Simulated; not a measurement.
# Cd4P6Br2, a composed functional: a self-consistent calculation at fixed positions

Program: an electronic-structure code (development build), plane waves with its own PAW datasets. The cell is a known structure type with other elements put in, then strained and with its atoms displaced. It was generated, and needn't be a real material.

## Input

Lengths are in Å, energies in eV and positions fractional. Keys for the starting density, mixing and convergence are left out.

```yaml
crystal:
  lattice:
    - [3.971428, 4.738228, 0.063989]
    - [3.919861, -4.692688, -0.021663]
    - [1.186676, -0.060895, -7.221929]
  atoms:
    - { symbol: Cd, position: [0.130674, 0.848572, 0.012508] }
    - { symbol: Cd, position: [0.854997, 0.134871, 0.498123] }
    - { symbol: Cd, position: [0.64459, 0.351221, 0.93154] }
    - { symbol: Cd, position: [0.35725, 0.650588, 0.440255] }
    - { symbol: P, position: [0.191118, 0.107402, 0.676641] }
    - { symbol: P, position: [0.11133, 0.18426, 0.177007] }
    - { symbol: P, position: [0.041225, 0.450029, 0.956873] }
    - { symbol: P, position: [0.438599, 0.039551, 0.45825] }
    - { symbol: P, position: [0.435029, 0.341141, 0.244162] }
    - { symbol: P, position: [0.333371, 0.442556, 0.741325] }
    - { symbol: Br, position: [0.598825, 0.855774, 0.952606] }
    - { symbol: Br, position: [0.852738, 0.611653, 0.44898] }
kpoints:
  mp_grid: { grid: [3, 3, 3], shift: [0.0, 0.0, 0.5] }
magnetization:
  spin_polarized: false
scf:
  occupations: { method: fermi_dirac, width: 0.0334 }
  lower_state_search: "off"
hamiltonian:
  pseudopotentials: { kind: paw }
  xc: { exchange: { pbe: 0.54, slater: 0.46 }, correlation: pbesol }
total_charge: 2
basis:
  ecutwfc: 420
```

## Result

- Free energy: -42605.9904 eV per cell, -3550.4992 eV per atom (its zero depends on the PAW datasets)
- Energy extrapolated to zero smearing: -42605.9779 eV per cell
- Valence electrons: 122
- k-points at the start of the run: 14
- Spin: not polarised

Electrons near each atom are the smooth valence density's integral over a sphere (radii in Å: Cd 1.40, P 1.39, Br 1.40). The spheres may overlap, only waves up to 11 Å⁻¹ are summed, and the values aren't ionic charges.

| Atom | Electrons |
|---|---|
| Cd 1 | 18.68 |
| Cd 2 | 18.63 |
| Cd 3 | 18.73 |
| Cd 4 | 18.82 |
| P 5 | 4.50 |
| P 6 | 4.53 |
| P 7 | 4.55 |
| P 8 | 4.62 |
| P 9 | 4.55 |
| P 10 | 4.58 |
| Br 11 | 5.91 |
| Br 12 | 5.91 |

Long-wave Fourier components of the smooth valence density, as its integral over the cell times exp(-iG·r), in electrons:

| h k l | d, Å | Re | Im |
|---|---|---|---|
| 0 0 1 | 7.227 | -0.50 | -0.84 |
| 1 0 0 | 6.049 | -1.16 | -4.24 |
| 0 1 0 | 5.966 | -0.74 | -3.09 |
| 0 1 1 | 4.931 | 7.67 | 0.10 |
| 1 0 1 | 4.912 | -7.10 | -3.17 |
| 1 -1 0 | 4.715 | -9.78 | -0.06 |
| 1 0 -1 | 4.406 | 9.53 | 0.42 |
| 0 1 -1 | 4.329 | -9.99 | 2.41 |
| 1 -1 -1 | 3.982 | -7.06 | -45.9 |
| 1 -1 1 | 3.916 | 5.86 | -46.4 |
| 1 1 0 | 3.897 | 47.7 | 0.21 |
| 1 1 1 | 3.680 | -0.71 | 1.42 |
| 0 0 2 | 3.614 | 53.1 | 22.1 |
| 0 1 2 | 3.289 | 5.26 | -6.15 |

This state isn't known to be the ground state.
